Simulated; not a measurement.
# BeCaF6, r2SCAN: a self-consistent calculation at fixed positions

Program: an electronic-structure code (development build), plane waves with its own PAW datasets. The cell is a known structure type with other elements put in, at an estimated volume, with no exact symmetry. It was generated, and needn't be a real material.

## Input

Lengths are in Å, energies in eV and positions fractional. Keys for the starting density, mixing and convergence are left out.

```yaml
crystal:
  lattice:
    - [2.69080752, 4.55771967, -0.07755295]
    - [-2.57825404, 4.49273705, -0.01260988]
    - [-0.09493504, -3.06284254, 4.59483932]
  atoms:
    - { symbol: Be, position: [0.973967, 0.005625, 0.969621] }
    - { symbol: Ca, position: [0.449422, 0.504249, 0.482379] }
    - { symbol: F, position: [0.211786, 0.639121, 0.774961] }
    - { symbol: F, position: [0.947173, 0.220509, 0.808659] }
    - { symbol: F, position: [0.611134, 0.94843, 0.786309] }
    - { symbol: F, position: [0.79333, 0.346604, 0.228904] }
    - { symbol: F, position: [0.061105, 0.780751, 0.242557] }
    - { symbol: F, position: [0.342472, 0.088735, 0.220821] }
kpoints:
  mp_grid: { grid: [4, 4, 4], shift: [0.0, 0.5, 0.5] }
magnetization:
  spin_polarized: false
scf:
  occupations: { method: fermi_dirac }
  lower_state_search: "off"
hamiltonian:
  pseudopotentials: { kind: paw }
  xc: r2scan
basis:
  ecutwfc: 500
```

## Result

- Free energy: -6775.5099 eV per cell, -846.9387 eV per atom (its zero depends on the PAW datasets)
- Energy extrapolated to zero smearing: -6775.2959 eV per cell
- Valence electrons: 54
- k-points at the start of the run: 32
- Spin: not polarised

Electrons near each atom are the smooth valence density's integral over a sphere (radii in Å: Be 1.31, Ca 1.40, F 0.96). The spheres may overlap, only waves up to 11 Å⁻¹ are summed, and the values aren't ionic charges.

| Atom | Electrons |
|---|---|
| Be 1 | 3.00 |
| Ca 2 | 8.63 |
| F 3 | 6.63 |
| F 4 | 6.63 |
| F 5 | 6.61 |
| F 6 | 6.57 |
| F 7 | 6.61 |
| F 8 | 6.62 |

Long-wave Fourier components of the smooth valence density, as its integral over the cell times exp(-iG·r), in electrons:

| h k l | d, Å | Re | Im |
|---|---|---|---|
| 0 0 1 | 4.563 | 0.63 | -1.11 |
| 1 1 -1 | 4.320 | -1.91 | -1.97 |
| 1 0 0 | 4.320 | 0.74 | -3.69 |
| 0 1 0 | 4.293 | -0.25 | -1.47 |
| 1 0 -1 | 3.875 | 9.55 | 3.51 |
| 0 1 -1 | 3.743 | 11.7 | -2.97 |
| 1 1 0 | 3.740 | 9.43 | 1.70 |
| 1 1 -2 | 2.755 | 3.96 | -1.68 |
| 0 1 1 | 2.740 | 4.27 | -1.19 |
| 1 0 1 | 2.705 | 4.77 | 1.21 |
| 2 1 -1 | 2.645 | -10.9 | 0.18 |
| 1 -1 0 | 2.633 | -8.73 | 1.65 |
| 1 2 -1 | 2.590 | -6.59 | -0.28 |
| 1 0 -2 | 2.386 | -7.30 | -0.83 |

This state isn't known to be the ground state.
